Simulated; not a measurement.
# Cu2Si2Cr2, PBE: a self-consistent calculation at fixed positions

Program: an electronic-structure code (development build), plane waves with its own PAW datasets. The cell is a known structure type with other elements put in, at an estimated volume. It was generated, and needn't be a real material.

## Input

Lengths are in Å, energies in eV and positions fractional. Keys for the starting density, mixing and convergence are left out.

```yaml
crystal:
  lattice:
    - [3.66145, 0.0, 0.0]
    - [-1.830725, 3.170912, 0.0]
    - [0.0, 0.0, 6.709596]
  atoms:
    - { symbol: Cu, position: [0.3333, 0.6667, 0.25] }
    - { symbol: Cu, position: [0.6666, 0.3333, 0.75] }
    - { symbol: Si, position: [0.3333, 0.6667, 0.75] }
    - { symbol: Si, position: [0.6666, 0.3333, 0.25] }
    - { symbol: Cr, position: [0.0, 0.0, 0.0] }
    - { symbol: Cr, position: [0.0, 0.0, 0.5] }
kpoints:
  mp_grid: { grid: [6, 6, 3], shift: [0.0, 0.0, 0.5] }
magnetization:
  spin_polarized: false
scf:
  occupations: { method: gaussian, width: 0.2809 }
  lower_state_search: "off"
hamiltonian:
  pseudopotentials: { kind: paw }
  xc: pbe
basis:
  ecutwfc: 420
```

## Result

- Free energy: -21275.4197 eV per cell, -3545.9033 eV per atom (its zero depends on the PAW datasets)
- Energy extrapolated to zero smearing: -21275.3067 eV per cell
- Valence electrons: 74
- k-points at the start of the run: 26
- Spin: not polarised

Electrons near each atom are the smooth valence density's integral over a sphere (radii in Å: Cu 1.40, Si 1.40, Cr 1.40). The spheres may overlap, only waves up to 11 Å⁻¹ are summed, and the values aren't ionic charges.

| Atom | Electrons |
|---|---|
| Cu 1 | 19.44 |
| Cu 2 | 19.44 |
| Si 3 | 4.17 |
| Si 4 | 4.17 |
| Cr 5 | 13.30 |
| Cr 6 | 13.30 |

Long-wave Fourier components of the smooth valence density, as its integral over the cell times exp(-iG·r), in electrons:

| h k l | d, Å | Re | Im |
|---|---|---|---|
| 0 0 2 | 3.355 | -13.3 | 0.00 |
| 0 1 0 | 3.171 | 3.23 | 0.00 |
| 1 0 0 | 3.171 | 3.22 | -0.01 |
| 1 -1 0 | 3.171 | 3.22 | -0.01 |
| 0 1 1 | 2.867 | 23.0 | 0.00 |
| 0 1 -1 | 2.867 | -23.0 | 0.00 |
| 1 0 1 | 2.867 | -23.0 | -0.01 |
| 1 0 -1 | 2.867 | 23.0 | 0.01 |
| 1 -1 1 | 2.867 | 23.0 | 0.01 |
| 1 -1 -1 | 2.867 | -23.0 | -0.01 |
| 0 1 2 | 2.304 | 28.0 | 0.00 |
| 0 1 -2 | 2.304 | 28.0 | 0.00 |
| 1 0 2 | 2.304 | 28.0 | 0.00 |
| 1 0 -2 | 2.304 | 28.0 | 0.00 |

This state isn't known to be the ground state.
